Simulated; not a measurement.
# S6NiPt2, LDA: a self-consistent calculation at fixed positions

Program: an electronic-structure code (development build), plane waves with its own PAW datasets. The cell is a known structure type with other elements put in, at an estimated volume. It was generated, and needn't be a real material.

## Input

Lengths are in Å, energies in eV and positions fractional. Keys for the starting density, mixing and convergence are left out.

```yaml
crystal:
  lattice:
    - [0.0, 3.26605091, 0.0]
    - [5.88278375, -1.63302546, 0.0]
    - [-1.56976073, 1.63302546, -8.96981034]
  atoms:
    - { symbol: S, position: [0.01129, 0.78154, 0.75896] }
    - { symbol: S, position: [0.98871, 0.21846, 0.24104] }
    - { symbol: Ni, position: [0.0, 0.0, 0.0] }
    - { symbol: S, position: [0.78096, 0.68914, 0.12722] }
    - { symbol: S, position: [0.21904, 0.31086, 0.87278] }
    - { symbol: Pt, position: [0.31514, 0.92395, 0.29367] }
    - { symbol: Pt, position: [0.68486, 0.07605, 0.70633] }
    - { symbol: S, position: [0.34127, 0.22245, 0.53991] }
    - { symbol: S, position: [0.65873, 0.77755, 0.46009] }
kpoints:
  mp_grid: { grid: [6, 3, 2], shift: [0.0, 0.0, 0.5] }
magnetization:
  spin_polarized: true
  magnetic_field: 26.24
scf:
  occupations: { method: fermi_dirac }
hamiltonian:
  pseudopotentials: { kind: paw }
  xc: lda
basis:
  ecutwfc: 420
```

## Result

- Free energy: -35478.9738 eV per cell, -3942.1082 eV per atom (its zero depends on the PAW datasets)
- Energy extrapolated to zero smearing: -35478.8762 eV per cell
- Valence electrons: 90
- k-points at the start of the run: 18
- Spin: collinear, with every site's spin moment under 0.01 μB

Electrons near each atom are the smooth valence density's integral over a sphere (radii in Å: S 1.32, Ni 1.38, Pt 1.40). The spheres may overlap, only waves up to 11 Å⁻¹ are summed, and the values aren't ionic charges.

| Atom | Electrons |
|---|---|
| S 1 | 5.17 |
| S 2 | 5.17 |
| Ni 3 | 17.63 |
| S 4 | 5.17 |
| S 5 | 5.17 |
| Pt 6 | 17.05 |
| Pt 7 | 17.05 |
| S 8 | 5.14 |
| S 9 | 5.14 |

Long-wave Fourier components of the smooth valence density, as its integral over the cell times exp(-iG·r), in electrons:

| h k l | d, Å | Re | Im |
|---|---|---|---|
| 0 0 1 | 8.970 | 5.88 | 0.00 |
| 0 1 0 | 5.795 | 43.9 | 0.00 |
| 0 1 -1 | 5.302 | -7.34 | 0.00 |
| 0 1 1 | 4.525 | 17.4 | 0.00 |
| 0 0 2 | 4.485 | -9.47 | 0.00 |
| 0 1 -2 | 3.886 | -1.12 | 0.00 |
| 0 1 2 | 3.283 | -7.27 | 0.00 |
| 1 0 0 | 3.121 | 8.50 | 0.00 |
| 1 -1 1 | 3.121 | 8.50 | 0.00 |
| 1 0 1 | 3.072 | 5.60 | 0.00 |
| 1 -1 0 | 3.072 | 5.60 | 0.00 |
| 0 0 3 | 2.990 | 21.1 | 0.00 |
| 0 2 -1 | 2.908 | -0.94 | 0.00 |
| 0 2 0 | 2.897 | 13.2 | 0.00 |

This state isn't known to be the ground state.
